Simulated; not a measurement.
# P2Au2Sc2, a composed functional: a self-consistent calculation at fixed positions

Program: an electronic-structure code (development build), plane waves with its own PAW datasets. The cell is a known structure type with other elements put in, then strained and with its atoms displaced. It was generated, and needn't be a real material.

## Input

Lengths are in Å, energies in eV and positions fractional. Keys for the starting density, mixing and convergence are left out.

```yaml
crystal:
  lattice:
    - [4.130962, -0.020808, -0.01082]
    - [-2.083501, 3.64503, 0.050264]
    - [-0.020059, 0.096021, 7.65495]
  atoms:
    - { symbol: P, position: [0.340935, 0.64925, 0.756114] }
    - { symbol: P, position: [0.691478, 0.362953, 0.241661] }
    - { symbol: Au, position: [0.332206, 0.66243, 0.246871] }
    - { symbol: Au, position: [0.678551, 0.355539, 0.756581] }
    - { symbol: Sc, position: [0.996206, 0.987534, 0.002836] }
    - { symbol: Sc, position: [0.009521, 0.018952, 0.498752] }
kpoints:
  mp_grid: { grid: [5, 5, 3], shift: [0.5, 0.5, 0.5] }
magnetization:
  spin_polarized: false
scf:
  occupations: { method: fermi_dirac }
  lower_state_search: "off"
hamiltonian:
  pseudopotentials: { kind: paw }
  xc:
    exchange: { pbe: { weight: 1.0, kappa: 0.875, mu: 0.2049 } }
    correlation: { pbe: { weight: 1.0, beta: 0.0568 } }
basis:
  ecutwfc: 420
```

## Result

- Free energy: -32050.8563 eV per cell, -5341.8094 eV per atom (its zero depends on the PAW datasets)
- Energy extrapolated to zero smearing: -32050.7909 eV per cell
- Valence electrons: 70
- k-points at the start of the run: 38
- Spin: not polarised

Electrons near each atom are the smooth valence density's integral over a sphere (radii in Å: P 1.39, Au 1.40, Sc 1.40). The spheres may overlap, only waves up to 11 Å⁻¹ are summed, and the values aren't ionic charges.

| Atom | Electrons |
|---|---|
| P 1 | 4.83 |
| P 2 | 4.83 |
| Au 3 | 18.16 |
| Au 4 | 18.15 |
| Sc 5 | 9.41 |
| Sc 6 | 9.35 |

Long-wave Fourier components of the smooth valence density, as its integral over the cell times exp(-iG·r), in electrons:

| h k l | d, Å | Re | Im |
|---|---|---|---|
| 0 0 1 | 7.653 | 1.46 | -0.26 |
| 0 0 2 | 3.827 | -17.9 | 0.38 |
| 0 1 0 | 3.634 | -4.14 | 0.71 |
| 1 -1 0 | 3.607 | -0.15 | -0.12 |
| 1 0 0 | 3.576 | -0.33 | 0.40 |
| 0 1 1 | 3.314 | 16.9 | -0.08 |
| 1 -1 -1 | 3.284 | -18.9 | -1.64 |
| 0 1 -1 | 3.251 | -17.7 | 2.33 |
| 1 0 1 | 3.250 | -18.8 | 1.05 |
| 1 -1 1 | 3.242 | 17.9 | -0.47 |
| 1 0 -1 | 3.230 | 17.9 | 0.66 |
| 0 1 2 | 2.668 | 25.5 | -1.37 |
| 1 -1 -2 | 2.647 | 20.8 | 0.42 |
| 1 0 2 | 2.623 | 20.7 | -0.88 |

This state isn't known to be the ground state.
